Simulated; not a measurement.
# S4Mo4Ta2, PBE: a self-consistent calculation at fixed positions

Program: an electronic-structure code (development build), plane waves with its own PAW datasets. The cell is a known structure type with other elements put in, at an estimated volume. It was generated, and needn't be a real material.

## Input

Lengths are in Å, energies in eV and positions fractional. Keys for the starting density, mixing and convergence are left out.

```yaml
crystal:
  lattice:
    - [6.21874, 0.0, 0.0]
    - [0.0, 3.040306, 0.0]
    - [-2.379835, 0.0, 8.614682]
  atoms:
    - { symbol: S, position: [0.2783, 0.25, 0.9891] }
    - { symbol: S, position: [0.7217, 0.75, 0.0109] }
    - { symbol: Mo, position: [0.6645, 0.25, 0.4802] }
    - { symbol: Mo, position: [0.3355, 0.75, 0.5198] }
    - { symbol: Ta, position: [0.9971, 0.25, 0.3378] }
    - { symbol: Ta, position: [0.0029, 0.75, 0.6622] }
    - { symbol: S, position: [0.526, 0.25, 0.6933] }
    - { symbol: S, position: [0.474, 0.75, 0.3067] }
    - { symbol: Mo, position: [0.8943, 0.25, 0.8857] }
    - { symbol: Mo, position: [0.1057, 0.75, 0.1143] }
kpoints:
  mp_grid: { grid: [3, 6, 2], shift: [0.0, 0.5, 0.0] }
magnetization:
  spin_polarized: false
scf:
  occupations: { method: fermi_dirac }
  lower_state_search: "off"
hamiltonian:
  pseudopotentials: { kind: paw }
  xc: pbe
basis:
  ecutwfc: 420
```

## Result

- Free energy: -43296.0729 eV per cell, -4329.6073 eV per atom (its zero depends on the PAW datasets)
- Energy extrapolated to zero smearing: -43295.9603 eV per cell
- Valence electrons: 106
- k-points at the start of the run: 12
- Spin: not polarised

Electrons near each atom are the smooth valence density's integral over a sphere (radii in Å: S 1.32, Mo 1.40, Ta 1.40). The spheres may overlap, only waves up to 11 Å⁻¹ are summed, and the values aren't ionic charges.

| Atom | Electrons |
|---|---|
| S 1 | 5.66 |
| S 2 | 5.66 |
| Mo 3 | 13.41 |
| Mo 4 | 13.41 |
| Ta 5 | 11.27 |
| Ta 6 | 11.27 |
| S 7 | 5.87 |
| S 8 | 5.87 |
| Mo 9 | 13.33 |
| Mo 10 | 13.33 |

Long-wave Fourier components of the smooth valence density, as its integral over the cell times exp(-iG·r), in electrons:

| h k l | d, Å | Re | Im |
|---|---|---|---|
| 0 0 1 | 8.615 | -11.5 | 0.00 |
| 1 0 0 | 5.994 | 16.7 | 0.00 |
| 1 0 -1 | 5.680 | 23.8 | 0.00 |
| 1 0 1 | 4.401 | 7.91 | 0.00 |
| 0 0 2 | 4.307 | 16.7 | 0.00 |
| 1 0 -2 | 4.045 | 3.53 | 0.00 |
| 1 0 2 | 3.126 | -21.4 | 0.00 |
| 2 0 -1 | 3.098 | 6.73 | 0.00 |
| 2 0 0 | 2.997 | 9.79 | 0.00 |
| 1 0 -3 | 2.909 | 9.61 | 0.00 |
| 0 0 3 | 2.872 | -0.65 | 0.00 |
| 0 1 1 | 2.867 | 2.23 | 0.00 |
| 0 1 -1 | 2.867 | -2.23 | 0.00 |
| 2 0 -2 | 2.840 | -7.26 | 0.00 |

This state isn't known to be the ground state.
